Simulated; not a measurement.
# Li3SmIn2, r2SCAN: a self-consistent calculation at fixed positions

Program: an electronic-structure code (development build), plane waves with its own PAW datasets. The cell is a known structure type with other elements put in, then strained and with its atoms displaced. It was generated, and needn't be a real material.

## Input

Lengths are in Å, energies in eV and positions fractional. Keys for the starting density, mixing and convergence are left out.

```yaml
crystal:
  lattice:
    - [2.256259, 3.878109, -0.011696]
    - [-2.241728, 3.869719, -0.016418]
    - [0.007492, -0.025756, 7.095085]
  atoms:
    - { symbol: Li, position: [0.313806, 0.254474, 0.630989] }
    - { symbol: Li, position: [0.644011, 0.616618, 0.392233] }
    - { symbol: Li, position: [0.014073, 0.951108, 0.513775] }
    - { symbol: Sm, position: [0.975902, 0.996988, 0.990631] }
    - { symbol: In, position: [0.307046, 0.236726, 0.273679] }
    - { symbol: In, position: [0.728909, 0.666113, 0.734814] }
kpoints:
  mp_grid: { grid: [5, 5, 3], shift: [0.0, 0.0, 0.5] }
magnetization:
  spin_polarized: false
scf:
  occupations: { method: gaussian, width: 0.0859 }
  lower_state_search: standard
hamiltonian:
  pseudopotentials: { kind: paw }
  xc: r2scan
basis:
  ecutwfc: 500
```

## Result

- Free energy: -20092.6691 eV per cell, -3348.7782 eV per atom (its zero depends on the PAW datasets)
- Energy extrapolated to zero smearing: -20092.6562 eV per cell
- Valence electrons: 51
- k-points at the start of the run: 38
- Spin: not polarised

Electrons near each atom are the smooth valence density's integral over a sphere (radii in Å: Li 1.40, Sm 1.40, In 1.40). The spheres may overlap, only waves up to 11 Å⁻¹ are summed, and the values aren't ionic charges.

| Atom | Electrons |
|---|---|
| Li 1 | 3.07 |
| Li 2 | 2.95 |
| Li 3 | 2.79 |
| Sm 4 | 13.69 |
| In 5 | 11.58 |
| In 6 | 11.67 |

Long-wave Fourier components of the smooth valence density, as its integral over the cell times exp(-iG·r), in electrons:

| h k l | d, Å | Re | Im |
|---|---|---|---|
| 0 0 1 | 7.095 | 4.54 | 1.44 |
| 1 0 0 | 3.896 | 6.11 | 1.64 |
| 0 1 0 | 3.884 | 7.24 | -1.09 |
| 1 1 0 | 3.874 | -5.70 | -2.15 |
| 0 0 2 | 3.547 | -4.56 | 1.65 |
| 1 0 -1 | 3.418 | 23.5 | -0.74 |
| 0 1 -1 | 3.414 | 22.5 | 3.73 |
| 1 0 1 | 3.413 | -4.21 | 4.81 |
| 1 1 -1 | 3.410 | 5.36 | 1.52 |
| 0 1 1 | 3.399 | -4.01 | -2.82 |
| 1 1 1 | 3.390 | 15.9 | 3.15 |
| 0 1 -2 | 2.626 | 11.3 | 1.50 |
| 1 1 -2 | 2.626 | 19.2 | 2.31 |
| 1 0 -2 | 2.626 | 12.0 | 1.15 |

This state isn't known to be the ground state.
